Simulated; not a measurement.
# LuO6RuBa2, a composed functional: a self-consistent calculation at fixed positions

Program: an electronic-structure code (development build), plane waves with its own PAW datasets. The cell is strained, with displaced atoms. It was generated, and needn't be a real material.

## Input

Lengths are in Å, energies in eV and positions fractional. Keys for the starting density, mixing and convergence are left out.

```yaml
crystal:
  lattice:
    - [-0.019262, 3.992432, 4.075529]
    - [4.054141, -0.022804, 4.079071]
    - [4.167075, 4.108907, -0.135738]
  atoms:
    - { symbol: Lu, position: [0.001509, 0.006958, 0.008037] }
    - { symbol: O, position: [0.765624, 0.217075, 0.266262] }
    - { symbol: O, position: [0.303975, 0.712497, 0.234566] }
    - { symbol: O, position: [0.269555, 0.725338, 0.731966] }
    - { symbol: O, position: [0.694868, 0.311506, 0.722591] }
    - { symbol: O, position: [0.238746, 0.235869, 0.783921] }
    - { symbol: O, position: [0.75931, 0.753777, 0.247382] }
    - { symbol: Ru, position: [0.513784, 0.480331, 0.49909] }
    - { symbol: Ba, position: [0.236021, 0.265819, 0.275294] }
    - { symbol: Ba, position: [0.76332, 0.746218, 0.75021] }
kpoints:
  mp_grid: { grid: [4, 4, 4], shift: [0.5, 0.5, 0.0] }
magnetization:
  spin_polarized: false
scf:
  occupations: { method: fermi_dirac, width: 0.0172 }
  lower_state_search: "off"
hamiltonian:
  pseudopotentials: { kind: paw }
  xc: { exchange: rpbe, correlation: lda }
basis:
  ecutwfc: 420
```

## Result

- Free energy: -36277.6426 eV per cell, -3627.7643 eV per atom (its zero depends on the PAW datasets)
- Energy extrapolated to zero smearing: -36277.6377 eV per cell
- Valence electrons: 97
- k-points at the start of the run: 32
- Spin: not polarised

Electrons near each atom are the smooth valence density's integral over a sphere (radii in Å: Lu 1.40, O 0.95, Ru 1.40, Ba 1.40). The spheres may overlap, only waves up to 11 Å⁻¹ are summed, and the values aren't ionic charges.

| Atom | Electrons |
|---|---|
| Lu 1 | 23.78 |
| O 2 | 5.82 |
| O 3 | 5.76 |
| O 4 | 5.73 |
| O 5 | 5.92 |
| O 6 | 5.78 |
| O 7 | 5.73 |
| Ru 8 | 16.20 |
| Ba 9 | 7.44 |
| Ba 10 | 7.43 |

Long-wave Fourier components of the smooth valence density, as its integral over the cell times exp(-iG·r), in electrons:

| h k l | d, Å | Re | Im |
|---|---|---|---|
| 0 0 1 | 4.885 | 7.05 | -1.34 |
| 0 1 0 | 4.710 | 5.30 | -1.98 |
| 1 0 0 | 4.703 | 6.42 | 0.80 |
| 1 1 1 | 4.676 | 7.51 | -2.95 |
| 1 1 0 | 4.142 | 31.3 | -0.66 |
| 0 1 1 | 4.118 | 31.1 | -1.12 |
| 1 0 1 | 4.060 | 32.3 | -4.69 |
| 1 0 -1 | 2.967 | 23.7 | -0.65 |
| 0 1 -1 | 2.949 | 24.8 | 3.65 |
| 1 1 2 | 2.923 | 23.8 | -7.32 |
| 1 2 1 | 2.875 | 22.9 | -4.05 |
| 1 -1 0 | 2.860 | 25.2 | 0.72 |
| 2 1 1 | 2.852 | 23.9 | -3.35 |
| 1 1 -1 | 2.543 | 4.86 | -0.57 |

This state isn't known to be the ground state.
